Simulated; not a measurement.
# Pb, PBE: a self-consistent calculation at fixed positions

Program: an electronic-structure code (development build), plane waves with its own PAW datasets. The cell is a known structure type with other elements put in, at an estimated volume. It was generated, and needn't be a real material.

## Input

Lengths are in Å, energies in eV and positions fractional. Keys for the starting density, mixing and convergence are left out.

```yaml
crystal:
  lattice:
    - [-2.029774, 2.029774, 2.029774]
    - [2.029774, -2.029774, 2.029774]
    - [2.029774, 2.029774, -2.029774]
  atoms:
    - { symbol: Pb, position: [0.0, 0.0, 0.0] }
kpoints:
  mp_grid: { grid: [6, 6, 6], shift: [0.0, 0.0, 0.0] }
magnetization:
  spin_polarized: false
scf:
  occupations: { method: fermi_dirac }
  lower_state_search: "off"
hamiltonian:
  pseudopotentials: { kind: paw }
  xc: pbe
basis:
  ecutwfc: 420
```

## Result

- Free energy: -11906.3763 eV per cell, -11906.3763 eV per atom (its zero depends on the PAW datasets)
- Energy extrapolated to zero smearing: -11906.3693 eV per cell
- Valence electrons: 14
- k-points at the start of the run: 16
- Spin: not polarised

Electrons near each atom are the smooth valence density's integral over a sphere (radii in Å: Pb 1.40). The spheres may overlap, only waves up to 11 Å⁻¹ are summed, and the values aren't ionic charges.

| Atom | Electrons |
|---|---|
| Pb 1 | 11.92 |

Long-wave Fourier components of the smooth valence density, as its integral over the cell times exp(-iG·r), in electrons:

| h k l | d, Å | Re | Im |
|---|---|---|---|
| 0 0 1 | 2.870 | 7.09 | 0.00 |
| 0 1 0 | 2.870 | 7.09 | 0.00 |
| 0 1 -1 | 2.870 | 7.09 | 0.00 |
| 1 0 0 | 2.870 | 7.09 | 0.00 |
| 1 0 -1 | 2.870 | 7.09 | 0.00 |
| 1 -1 0 | 2.870 | 7.09 | 0.00 |
| 1 1 -1 | 2.030 | 4.38 | 0.00 |
| 1 -1 1 | 2.030 | 4.38 | 0.00 |
| 1 -1 -1 | 2.030 | 4.38 | 0.00 |
| 0 1 1 | 1.657 | 2.92 | 0.00 |
| 0 1 -2 | 1.657 | 2.92 | 0.00 |
| 0 2 -1 | 1.657 | 2.92 | 0.00 |
| 1 0 1 | 1.657 | 2.92 | 0.00 |
| 1 0 -2 | 1.657 | 2.92 | 0.00 |

This state isn't known to be the ground state.
